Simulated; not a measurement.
# Rb4Ge2Se6, LDA: a self-consistent calculation at fixed positions

Program: an electronic-structure code (development build), plane waves with its own PAW datasets. The cell is a known structure type with other elements put in, at an estimated volume. It was generated, and needn't be a real material.

## Input

Lengths are in Å, energies in eV and positions fractional. Keys for the starting density, mixing and convergence are left out.

```yaml
crystal:
  lattice:
    - [0.0, 7.033296, 0.0]
    - [6.846707, -3.516648, 0.0]
    - [1.200585, 3.516648, -8.030458]
  atoms:
    - { symbol: Rb, position: [0.87773, 0.56934, 0.81388] }
    - { symbol: Rb, position: [0.12227, 0.43066, 0.18612] }
    - { symbol: Rb, position: [0.28174, 0.20058, 0.6371] }
    - { symbol: Rb, position: [0.71826, 0.79942, 0.3629] }
    - { symbol: Ge, position: [0.43522, 0.05449, 0.18405] }
    - { symbol: Ge, position: [0.56478, 0.94551, 0.81595] }
    - { symbol: Se, position: [0.7426, 0.0, 0.0] }
    - { symbol: Se, position: [0.2574, 0.0, 0.0] }
    - { symbol: Se, position: [0.5697, 0.364, 0.2246] }
    - { symbol: Se, position: [0.4303, 0.636, 0.7754] }
    - { symbol: Se, position: [0.2107, 0.8245, 0.4031] }
    - { symbol: Se, position: [0.7893, 0.1755, 0.5969] }
kpoints:
  mp_grid: { grid: [3, 3, 3], shift: [0.0, 0.5, 0.0] }
magnetization:
  spin_polarized: false
scf:
  occupations: { method: cold, width: 0.2453 }
  lower_state_search: "off"
hamiltonian:
  pseudopotentials: { kind: paw }
  xc: lda
basis:
  ecutwfc: 420
```

## Result

- Free energy: -53423.7581 eV per cell, -4451.9798 eV per atom (its zero depends on the PAW datasets)
- Energy extrapolated to zero smearing: -53423.7581 eV per cell
- Valence electrons: 160
- k-points at the start of the run: 10
- Spin: not polarised

Electrons near each atom are the smooth valence density's integral over a sphere (radii in Å: Rb 1.40, Ge 1.40, Se 1.40). The spheres may overlap, only waves up to 11 Å⁻¹ are summed, and the values aren't ionic charges.

| Atom | Electrons |
|---|---|
| Rb 1 | 7.45 |
| Rb 2 | 7.45 |
| Rb 3 | 7.44 |
| Rb 4 | 7.44 |
| Ge 5 | 13.55 |
| Ge 6 | 13.55 |
| Se 7 | 15.17 |
| Se 8 | 15.17 |
| Se 9 | 15.17 |
| Se 10 | 15.17 |
| Se 11 | 15.14 |
| Se 12 | 15.14 |

Long-wave Fourier components of the smooth valence density, as its integral over the cell times exp(-iG·r), in electrons:

| h k l | d, Å | Re | Im |
|---|---|---|---|
| 0 0 1 | 8.030 | 16.5 | 0.00 |
| 0 1 0 | 6.771 | 38.3 | 0.00 |
| 1 0 1 | 5.957 | -26.1 | 0.00 |
| 1 -1 0 | 5.957 | -26.1 | 0.00 |
| 1 0 0 | 5.688 | -35.6 | 0.00 |
| 1 -1 1 | 5.688 | -35.6 | 0.00 |
| 0 1 1 | 5.601 | 6.84 | 0.00 |
| 0 1 -1 | 4.836 | 25.2 | 0.00 |
| 1 0 2 | 4.208 | 35.6 | 0.00 |
| 1 -1 -1 | 4.208 | 35.6 | 0.00 |
| 0 0 2 | 4.015 | -14.0 | 0.00 |
| 1 0 -1 | 3.933 | -3.13 | 0.00 |
| 1 -1 2 | 3.933 | -3.13 | 0.00 |
| 1 1 1 | 3.805 | -13.4 | 0.00 |

This state isn't known to be the ground state.
